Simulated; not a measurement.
# Pb2Ag2Br2O2, PBE: a self-consistent calculation at fixed positions

Program: an electronic-structure code (development build), plane waves with its own PAW datasets. The cell matches entry 1509154 of the Crystallography Open Database, at 1.000 times its volume per atom.

## Input

Lengths are in Å, energies in eV and positions fractional. Keys for the starting density, mixing and convergence are left out.

```yaml
crystal:
  lattice:
    - [3.981468, 0.0, 0.0]
    - [0.0, 3.981468, 0.0]
    - [0.0, 0.0, 11.0713]
  atoms:
    - { symbol: Pb, position: [0.25, 0.25, 0.8912] }
    - { symbol: Pb, position: [0.75, 0.75, 0.1088] }
    - { symbol: Ag, position: [0.25, 0.25, 0.3447] }
    - { symbol: Ag, position: [0.75, 0.75, 0.6553] }
    - { symbol: Br, position: [0.25, 0.25, 0.596] }
    - { symbol: Br, position: [0.75, 0.75, 0.404] }
    - { symbol: O, position: [0.75, 0.25, 0.0] }
    - { symbol: O, position: [0.25, 0.75, 0.0] }
kpoints:
  mp_grid: { grid: [5, 5, 2], shift: [0.0, 0.0, 0.5] }
magnetization:
  spin_polarized: false
scf:
  occupations: { method: cold, width: 0.2414 }
  lower_state_search: "off"
hamiltonian:
  pseudopotentials: { kind: paw }
  xc: pbe
basis:
  ecutwfc: 420
```

## Result

- Free energy: -45694.4232 eV per cell, -5711.8029 eV per atom (its zero depends on the PAW datasets)
- Energy extrapolated to zero smearing: -45694.4232 eV per cell
- Valence electrons: 92
- k-points at the start of the run: 6
- Spin: not polarised

Electrons near each atom are the smooth valence density's integral over a sphere (radii in Å: Pb 1.40, Ag 1.40, Br 1.40, O 0.95). The spheres may overlap, only waves up to 11 Å⁻¹ are summed, and the values aren't ionic charges.

| Atom | Electrons |
|---|---|
| Pb 1 | 11.98 |
| Pb 2 | 11.98 |
| Ag 3 | 17.85 |
| Ag 4 | 17.85 |
| Br 5 | 6.09 |
| Br 6 | 6.09 |
| O 7 | 5.63 |
| O 8 | 5.63 |

Long-wave Fourier components of the smooth valence density, as its integral over the cell times exp(-iG·r), in electrons:

| h k l | d, Å | Re | Im |
|---|---|---|---|
| 0 0 1 | 11.071 | 0.92 | 0.00 |
| 0 0 2 | 5.536 | 7.27 | 0.00 |
| 0 1 1 | 3.747 | -7.77 | 0.00 |
| 0 1 -1 | 3.747 | 7.77 | 0.00 |
| 1 0 1 | 3.747 | -7.77 | 0.00 |
| 1 0 -1 | 3.747 | 7.77 | 0.00 |
| 0 0 3 | 3.690 | 31.6 | 0.00 |
| 0 1 2 | 3.232 | 34.4 | 0.00 |
| 0 1 -2 | 3.232 | -34.4 | 0.00 |
| 1 0 2 | 3.232 | 34.4 | 0.00 |
| 1 0 -2 | 3.232 | -34.4 | 0.00 |
| 1 1 0 | 2.815 | -34.5 | 0.00 |
| 1 -1 0 | 2.815 | 34.5 | 0.00 |
| 0 0 4 | 2.768 | -25.0 | 0.00 |

This state isn't known to be the ground state.
